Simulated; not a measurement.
# Hf6Sc3, a composed functional: a self-consistent calculation at fixed positions

Program: an electronic-structure code (development build), plane waves with its own PAW datasets. The cell is a known structure type with other elements put in, at an estimated volume. It was generated, and needn't be a real material.

## Input

Lengths are in Å, energies in eV and positions fractional. Keys for the starting density, mixing and convergence are left out.

```yaml
crystal:
  lattice:
    - [5.254867, 0.0, 0.0]
    - [-2.627434, 4.550853, 0.0]
    - [0.0, 0.0, 7.222428]
  atoms:
    - { symbol: Hf, position: [0.167, 0.334, 0.0] }
    - { symbol: Hf, position: [0.833, 0.167, 0.66667] }
    - { symbol: Hf, position: [0.666, 0.833, 0.33333] }
    - { symbol: Hf, position: [0.833, 0.666, 0.0] }
    - { symbol: Hf, position: [0.167, 0.833, 0.66667] }
    - { symbol: Hf, position: [0.334, 0.167, 0.33333] }
    - { symbol: Sc, position: [0.5, 0.0, 0.0] }
    - { symbol: Sc, position: [0.5, 0.5, 0.66667] }
    - { symbol: Sc, position: [0.0, 0.5, 0.33333] }
kpoints:
  mp_grid: { grid: [2, 2, 2], shift: [0, 0, 0] }
magnetization:
  spin_polarized: false
scf:
  occupations: { method: fermi_dirac }
hamiltonian:
  pseudopotentials: { kind: paw }
  xc: { preset: r2scan0, exx: 0.255 }
basis:
  ecutwfc: 500
```

## Result

The hybrid ran on the mesh above. Its free energy and density were then corrected to a 4×4×3 mesh, by adding the change that an r2SCAN run showed between the two meshes.

- Free energy: -100785.6748 eV per cell, -11198.4083 eV per atom (its zero depends on the PAW datasets)
- Valence electrons: 189
- k-points at the start of the run: 4
- Spin: not polarised

Electrons near each atom are the smooth valence density's integral over a sphere (radii in Å: Hf 1.40, Sc 1.40). The spheres may overlap, only waves up to 11 Å⁻¹ are summed, and the values aren't ionic charges.

| Atom | Electrons |
|---|---|
| Hf 1 | 24.24 |
| Hf 2 | 24.24 |
| Hf 3 | 24.24 |
| Hf 4 | 24.24 |
| Hf 5 | 24.24 |
| Hf 6 | 24.24 |
| Sc 7 | 9.87 |
| Sc 8 | 9.86 |
| Sc 9 | 9.86 |

Long-wave Fourier components of the smooth valence density, as its integral over the cell times exp(-iG·r), in electrons:

| h k l | d, Å | Re | Im |
|---|---|---|---|
| 0 1 0 | 4.551 | 12.8 | 0.00 |
| 1 -1 0 | 4.551 | 12.8 | 0.00 |
| 1 0 0 | 4.551 | 12.8 | 0.00 |
| 0 1 1 | 3.850 | -24.9 | 0.00 |
| 0 1 -1 | 3.850 | -24.9 | 0.00 |
| 1 -1 1 | 3.850 | 12.4 | -21.5 |
| 1 -1 -1 | 3.850 | 12.4 | 21.5 |
| 1 0 1 | 3.850 | 12.4 | 21.5 |
| 1 0 -1 | 3.850 | 12.4 | -21.5 |
| 0 1 2 | 2.829 | -21.5 | 0.00 |
| 0 1 -2 | 2.829 | -21.5 | 0.00 |
| 1 0 2 | 2.829 | 10.7 | -18.6 |
| 1 0 -2 | 2.829 | 10.7 | 18.6 |
| 1 -1 2 | 2.829 | 10.7 | 18.6 |

This state isn't known to be the ground state.
